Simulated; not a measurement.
# Eu8Si8I8, a composed functional: a self-consistent calculation at fixed positions

Program: an electronic-structure code (development build), plane waves with its own PAW datasets. The cell is disordered. It was generated, and needn't be a real material.

## Input

Lengths are in Å, energies in eV and positions fractional. Keys for the starting density, mixing and convergence are left out.

```yaml
crystal:
  lattice:
    - [9.092466, 0.639931, -1.088958]
    - [-0.897174, 10.111902, 2.258608]
    - [-1.407902, 0.37148, 7.655332]
  atoms:
    - { symbol: Eu, position: [0.475992, 0.723393, 0.444238] }
    - { symbol: Eu, position: [0.925027, 0.26279, 0.558628] }
    - { symbol: Eu, position: [0.146236, 0.935099, 0.374863] }
    - { symbol: Eu, position: [0.715767, 0.924062, 0.161143] }
    - { symbol: Eu, position: [0.531073, 0.374003, 0.761598] }
    - { symbol: Eu, position: [0.886641, 0.617191, 0.505251] }
    - { symbol: Eu, position: [0.0266, 0.911224, 0.788673] }
    - { symbol: Eu, position: [0.903397, 0.242844, 0.094706] }
    - { symbol: Si, position: [0.429551, 0.023712, 0.227017] }
    - { symbol: Si, position: [0.40198, 0.804202, 0.764725] }
    - { symbol: Si, position: [0.240346, 0.22826, 0.341201] }
    - { symbol: Si, position: [0.615112, 0.232303, 0.237462] }
    - { symbol: Si, position: [0.221231, 0.531318, 0.566387] }
    - { symbol: Si, position: [0.76275, 0.716679, 0.776243] }
    - { symbol: Si, position: [0.925151, 0.720941, 0.109625] }
    - { symbol: Si, position: [0.70968, 0.122736, 0.784907] }
    - { symbol: I, position: [0.570185, 0.459634, 0.345041] }
    - { symbol: I, position: [0.345731, 0.373863, 0.058932] }
    - { symbol: I, position: [0.178446, 0.151486, 0.96374] }
    - { symbol: I, position: [0.73319, 0.518383, 0.071197] }
    - { symbol: I, position: [0.411846, 0.067669, 0.830612] }
    - { symbol: I, position: [0.189975, 0.625989, 0.847059] }
    - { symbol: I, position: [0.672066, 0.978716, 0.536518] }
    - { symbol: I, position: [0.103545, 0.497764, 0.186209] }
kpoints:
  mp_grid: { grid: [2, 2, 3], shift: [0.5, 0.5, 0.0] }
magnetization:
  spin_polarized: false
scf:
  occupations: { method: fermi_dirac }
  lower_state_search: "off"
hamiltonian:
  pseudopotentials: { kind: paw }
  xc: { exchange: rpw86, correlation: lyp }
basis:
  ecutwfc: 420
```

## Result

- Free energy: -136191.7097 eV per cell, -5674.6546 eV per atom (its zero depends on the PAW datasets)
- Energy extrapolated to zero smearing: -136190.2300 eV per cell
- Valence electrons: 304
- k-points at the start of the run: 6
- Spin: not polarised

Electrons near each atom are the smooth valence density's integral over a sphere (radii in Å: Eu 1.40, Si 1.40, I 1.40). The spheres may overlap, only waves up to 11 Å⁻¹ are summed, and the values aren't ionic charges.

| Atom | Electrons |
|---|---|
| Eu 1 | 14.78 |
| Eu 2 | 14.75 |
| Eu 3 | 14.74 |
| Eu 4 | 14.79 |
| Eu 5 | 14.77 |
| Eu 6 | 14.78 |
| Eu 7 | 14.78 |
| Eu 8 | 14.81 |
| Si 9 | 3.27 |
| Si 10 | 3.02 |
| Si 11 | 3.06 |
| Si 12 | 3.20 |
| Si 13 | 3.12 |
| Si 14 | 3.22 |
| Si 15 | 3.27 |
| Si 16 | 3.22 |
| I 17 | 15.28 |
| I 18 | 15.38 |
| I 19 | 15.30 |
| I 20 | 15.27 |
| I 21 | 15.19 |
| I 22 | 15.26 |
| I 23 | 15.21 |
| I 24 | 15.23 |

Long-wave Fourier components of the smooth valence density, as its integral over the cell times exp(-iG·r), in electrons:

| h k l | d, Å | Re | Im |
|---|---|---|---|
| 0 1 0 | 9.990 | -10.9 | -13.7 |
| 1 0 0 | 8.772 | 3.56 | 4.02 |
| 0 0 1 | 7.166 | 12.9 | -7.82 |
| 0 1 1 | 6.770 | -10.1 | -11.6 |
| 1 1 0 | 6.727 | 1.74 | 1.88 |
| 1 0 -1 | 6.567 | -9.41 | -24.5 |
| 1 -1 0 | 6.464 | 10.2 | -5.93 |
| 1 -1 -1 | 6.149 | -3.40 | -3.06 |
| 0 1 -1 | 5.186 | -7.67 | -54.8 |
| 1 1 -1 | 5.002 | 2.47 | 4.23 |
| 0 2 0 | 4.995 | 34.3 | 7.31 |
| 1 0 1 | 4.894 | 24.4 | -28.6 |
| 1 1 1 | 4.812 | -30.5 | 24.3 |
| 0 2 1 | 4.757 | 25.2 | -23.9 |

This state isn't known to be the ground state.
